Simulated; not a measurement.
# N2SbTb2, PBE: a self-consistent calculation at fixed positions

Program: an electronic-structure code (development build), plane waves with its own PAW datasets. The cell is disordered. It was generated, and needn't be a real material.

## Input

Lengths are in Å, energies in eV and positions fractional. Keys for the starting density, mixing and convergence are left out.

```yaml
crystal:
  lattice:
    - [4.519188, 0.828291, 0.271779]
    - [-0.793319, 4.599694, -0.178804]
    - [-0.27112, -0.216165, 5.209554]
  atoms:
    - { symbol: "N", position: [0.395126, 0.83687, 0.429642] }
    - { symbol: "N", position: [0.810785, 0.858857, 0.428368] }
    - { symbol: Sb, position: [0.161214, 0.958541, 0.955707] }
    - { symbol: Tb, position: [0.118015, 0.344334, 0.495399] }
    - { symbol: Tb, position: [0.655054, 0.508043, 0.005864] }
kpoints:
  mp_grid: { grid: [4, 4, 4], shift: [0.5, 0.5, 0.5] }
magnetization:
  spin_polarized: false
scf:
  occupations: { method: fermi_dirac }
  lower_state_search: "off"
hamiltonian:
  pseudopotentials: { kind: paw }
  xc: pbe
basis:
  ecutwfc: 420
```

## Result

- Free energy: -27128.5538 eV per cell, -5425.7108 eV per atom (its zero depends on the PAW datasets)
- Energy extrapolated to zero smearing: -27127.7272 eV per cell
- Valence electrons: 63
- k-points at the start of the run: 32
- Spin: not polarised

Electrons near each atom are the smooth valence density's integral over a sphere (radii in Å: N 1.02, Sb 1.40, Tb 1.40). The spheres may overlap, only waves up to 11 Å⁻¹ are summed, and the values aren't ionic charges.

| Atom | Electrons |
|---|---|
| N 1 | 4.41 |
| N 2 | 4.39 |
| Sb 3 | 13.09 |
| Tb 4 | 16.81 |
| Tb 5 | 16.82 |

Long-wave Fourier components of the smooth valence density, as its integral over the cell times exp(-iG·r), in electrons:

| h k l | d, Å | Re | Im |
|---|---|---|---|
| 0 0 1 | 5.208 | 3.85 | -1.48 |
| 0 1 0 | 4.659 | -6.90 | -1.53 |
| 1 0 0 | 4.602 | 7.10 | -6.36 |
| 0 1 -1 | 3.600 | -2.03 | 6.89 |
| 1 0 1 | 3.451 | -7.27 | 12.2 |
| 1 0 -1 | 3.447 | -13.2 | 8.08 |
| 0 1 1 | 3.357 | 1.24 | 9.58 |
| 1 1 0 | 3.288 | -0.09 | -20.4 |
| 1 -1 0 | 3.261 | 12.1 | -4.22 |
| 1 1 -1 | 2.844 | 22.6 | -14.4 |
| 1 -1 1 | 2.828 | 10.4 | -29.2 |
| 1 1 1 | 2.721 | 23.7 | -9.51 |
| 1 -1 -1 | 2.704 | 4.16 | -28.6 |
| 0 0 2 | 2.604 | 31.2 | 8.55 |

This state isn't known to be the ground state.
